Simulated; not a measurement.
# HGeYbGa, PBE: a self-consistent calculation at fixed positions

Program: an electronic-structure code (development build), plane waves with its own PAW datasets. The cell is a known structure type with other elements put in, then strained and with its atoms displaced. It was generated, and needn't be a real material.

## Input

Lengths are in Å, energies in eV and positions fractional. Keys for the starting density, mixing and convergence are left out.

```yaml
crystal:
  lattice:
    - [1.975021, 3.45442, -0.018198]
    - [-1.988772, 3.462359, 0.007312]
    - [-0.030134, -0.007424, 4.729015]
  atoms:
    - { symbol: H, position: [0.670005, 0.66027, 0.902608] }
    - { symbol: Ge, position: [0.349037, 0.321235, 0.439315] }
    - { symbol: Yb, position: [0.997333, 0.997858, 0.010243] }
    - { symbol: Ga, position: [0.651026, 0.684969, 0.536965] }
kpoints:
  mp_grid: { grid: [5, 5, 4], shift: [0.5, 0.0, 0.5] }
magnetization:
  spin_polarized: false
scf:
  occupations: { method: fermi_dirac }
  lower_state_search: "off"
hamiltonian:
  pseudopotentials: { kind: paw }
  xc: pbe
basis:
  ecutwfc: 420
```

## Result

- Free energy: -21890.2374 eV per cell, -5472.5594 eV per atom (its zero depends on the PAW datasets)
- Energy extrapolated to zero smearing: -21890.2138 eV per cell
- Valence electrons: 52
- k-points at the start of the run: 50
- Spin: not polarised

Electrons near each atom are the smooth valence density's integral over a sphere (radii in Å: H 0.66, Ge 1.40, Yb 1.40, Ga 1.40). The spheres may overlap, only waves up to 11 Å⁻¹ are summed, and the values aren't ionic charges.

| Atom | Electrons |
|---|---|
| H 1 | 0.68 |
| Ge 2 | 13.32 |
| Yb 3 | 22.07 |
| Ga 4 | 12.50 |

Long-wave Fourier components of the smooth valence density, as its integral over the cell times exp(-iG·r), in electrons:

| h k l | d, Å | Re | Im |
|---|---|---|---|
| 0 0 1 | 4.729 | -0.92 | -2.71 |
| 1 1 0 | 3.458 | 7.27 | 0.72 |
| 0 1 0 | 3.445 | 8.86 | 0.36 |
| 1 0 0 | 3.433 | 5.52 | 0.36 |
| 0 1 1 | 2.797 | 17.2 | 0.16 |
| 1 1 -1 | 2.796 | 18.8 | 0.27 |
| 1 0 -1 | 2.795 | 30.2 | 1.19 |
| 1 1 1 | 2.787 | 29.0 | -0.85 |
| 0 1 -1 | 2.772 | 27.7 | 1.16 |
| 1 0 1 | 2.761 | 20.5 | 0.50 |
| 0 0 2 | 2.364 | 27.1 | 0.93 |
| 1 2 0 | 1.996 | 26.4 | 0.03 |
| 2 1 0 | 1.989 | 26.3 | 0.24 |
| 1 -1 0 | 1.982 | 26.1 | 0.21 |

This state isn't known to be the ground state.
